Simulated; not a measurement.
# Sc4H8, r2SCAN: a self-consistent calculation at fixed positions

Program: an electronic-structure code (development build), plane waves with its own PAW datasets. The cell is a slab in vacuum. It was generated, and needn't be a real material.

## Input

Lengths are in Å, energies in eV and positions fractional. Keys for the starting density, mixing and convergence are left out.

```yaml
crystal:
  lattice:
    - [3.278698, 0.0, 0.0]
    - [1.70144, -2.823981, 0.0]
    - [0.0, 0.0, 27.14527918]
  atoms:
    - { symbol: Sc, position: [0.323593, 0.324678, 0.38721155] }
    - { symbol: Sc, position: [0.648818, 0.627666, 0.48783044] }
    - { symbol: Sc, position: [0.997822, 0.005031, 0.58782507] }
    - { symbol: Sc, position: [0.336894, 0.337647, 0.68687005] }
    - { symbol: H, position: [0.287113, 0.331515, 0.31312995] }
    - { symbol: H, position: [0.633469, 0.656773, 0.41587644] }
    - { symbol: H, position: [0.983397, 0.981561, 0.51181676] }
    - { symbol: H, position: [0.322189, 0.378511, 0.60809163] }
    - { symbol: H, position: [0.964472, 0.960457, 0.36700393] }
    - { symbol: H, position: [0.285687, 0.342587, 0.46485935] }
    - { symbol: H, position: [0.618829, 0.686497, 0.56229638] }
    - { symbol: H, position: [0.976849, 0.025511, 0.65950845] }
kpoints:
  mp_grid: { grid: [6, 6, 1], shift: [0.0, 0.5, 0.0] }
magnetization:
  spin_polarized: false
scf:
  occupations: { method: fermi_dirac, width: 0.0177 }
  lower_state_search: "off"
hamiltonian:
  pseudopotentials: { kind: paw }
  xc: r2scan
efield:
  axis: 3
  dipole_correction: true
  amplitude: -0.043
basis:
  ecutwfc: 500
```

## Result

- Free energy: -8694.3671 eV per cell, -724.5306 eV per atom (its zero depends on the PAW datasets)
- Energy extrapolated to zero smearing: -8694.3650 eV per cell
- Valence electrons: 52
- k-points at the start of the run: 18
- Spin: not polarised

Electrons near each atom are the smooth valence density's integral over a sphere (radii in Å: Sc 1.40, H 0.66). The spheres may overlap, only waves up to 11 Å⁻¹ are summed, and the values aren't ionic charges.

| Atom | Electrons |
|---|---|
| Sc 1 | 9.71 |
| Sc 2 | 9.83 |
| Sc 3 | 9.82 |
| Sc 4 | 9.51 |
| H 5 | 0.56 |
| H 6 | 0.75 |
| H 7 | 0.75 |
| H 8 | 0.75 |
| H 9 | 0.73 |
| H 10 | 0.75 |
| H 11 | 0.75 |
| H 12 | 0.75 |

Long-wave Fourier components of the smooth valence density, as its integral over the cell times exp(-iG·r), in electrons:

| h k l | d, Å | Re | Im |
|---|---|---|---|
| 0 0 1 | 27.145 | -38.7 | 7.36 |
| 0 0 2 | 13.573 | 11.5 | -4.70 |
| 0 0 3 | 9.048 | 6.73 | -4.14 |
| 0 0 4 | 6.786 | -7.19 | 7.09 |
| 0 0 5 | 5.429 | 0.13 | -0.25 |
| 0 0 6 | 4.524 | 2.40 | -7.32 |
| 0 0 7 | 3.878 | -0.44 | 5.23 |
| 0 0 8 | 3.393 | 1.98 | 6.00 |
| 0 0 9 | 3.016 | -9.64 | -16.1 |
| 1 1 0 | 2.862 | -0.83 | 4.85 |
| 1 1 1 | 2.847 | -2.44 | 3.53 |
| 1 1 -1 | 2.847 | 1.14 | -3.72 |
| 0 1 0 | 2.824 | -3.75 | -6.46 |
| 0 1 1 | 2.809 | 3.69 | 4.36 |

This state isn't known to be the ground state.
